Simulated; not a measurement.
# Cs2InNaF6, PBE: a self-consistent calculation at fixed positions

Program: an electronic-structure code (development build), plane waves with its own PAW datasets. The cell is strained, with displaced atoms. It was generated, and needn't be a real material.

## Input

Lengths are in Å, energies in eV and positions fractional. Keys for the starting density, mixing and convergence are left out.

```yaml
crystal:
  lattice:
    - [-0.049209, 4.44308, 4.379339]
    - [4.341874, -0.036704, 4.366833]
    - [4.34819, 4.436891, -0.04302]
  atoms:
    - { symbol: Cs, position: [0.245877, 0.26497, 0.242524] }
    - { symbol: Cs, position: [0.752698, 0.752509, 0.751968] }
    - { symbol: In, position: [0.01283, 0.012911, 0.992175] }
    - { symbol: Na, position: [0.505237, 0.498138, 0.50228] }
    - { symbol: F, position: [0.782642, 0.228449, 0.235738] }
    - { symbol: F, position: [0.227029, 0.766625, 0.249549] }
    - { symbol: F, position: [0.229043, 0.758055, 0.765663] }
    - { symbol: F, position: [0.75612, 0.242731, 0.775921] }
    - { symbol: F, position: [0.23101, 0.231956, 0.785856] }
    - { symbol: F, position: [0.779051, 0.75452, 0.240036] }
kpoints:
  mp_grid: { grid: [4, 4, 4], shift: [0.0, 0.5, 0.0] }
magnetization:
  spin_polarized: false
scf:
  occupations: { method: fermi_dirac }
  lower_state_search: "off"
hamiltonian:
  pseudopotentials: { kind: paw }
  xc: pbe
basis:
  ecutwfc: 420
```

## Result

- Free energy: -23286.2014 eV per cell, -2328.6201 eV per atom (its zero depends on the PAW datasets)
- Energy extrapolated to zero smearing: -23286.2014 eV per cell
- Valence electrons: 82
- k-points at the start of the run: 32
- Spin: not polarised

Electrons near each atom are the smooth valence density's integral over a sphere (radii in Å: Cs 1.40, In 1.40, Na 1.40, F 0.96). The spheres may overlap, only waves up to 11 Å⁻¹ are summed, and the values aren't ionic charges.

| Atom | Electrons |
|---|---|
| Cs 1 | 6.72 |
| Cs 2 | 6.72 |
| In 3 | 11.87 |
| Na 4 | 8.35 |
| F 5 | 6.73 |
| F 6 | 6.71 |
| F 7 | 6.71 |
| F 8 | 6.71 |
| F 9 | 6.76 |
| F 10 | 6.70 |

Long-wave Fourier components of the smooth valence density, as its integral over the cell times exp(-iG·r), in electrons:

| h k l | d, Å | Re | Im |
|---|---|---|---|
| 1 0 0 | 5.115 | 7.99 | -0.61 |
| 0 0 1 | 5.106 | 6.92 | 0.32 |
| 0 1 0 | 5.095 | 5.02 | -0.76 |
| 1 1 1 | 5.039 | 4.71 | -0.94 |
| 1 0 1 | 4.458 | 19.4 | -2.51 |
| 1 1 0 | 4.394 | 19.6 | -0.93 |
| 0 1 1 | 4.369 | 19.5 | -2.30 |
| 0 1 -1 | 3.140 | 10.2 | -2.71 |
| 1 -1 0 | 3.136 | 10.3 | -0.80 |
| 2 1 1 | 3.119 | 9.92 | -1.37 |
| 1 0 -1 | 3.118 | 10.4 | 0.11 |
| 1 1 2 | 3.105 | 9.77 | -1.09 |
| 1 2 1 | 3.079 | 9.47 | -3.33 |
| 1 -1 1 | 2.689 | 0.70 | 0.49 |

This state isn't known to be the ground state.
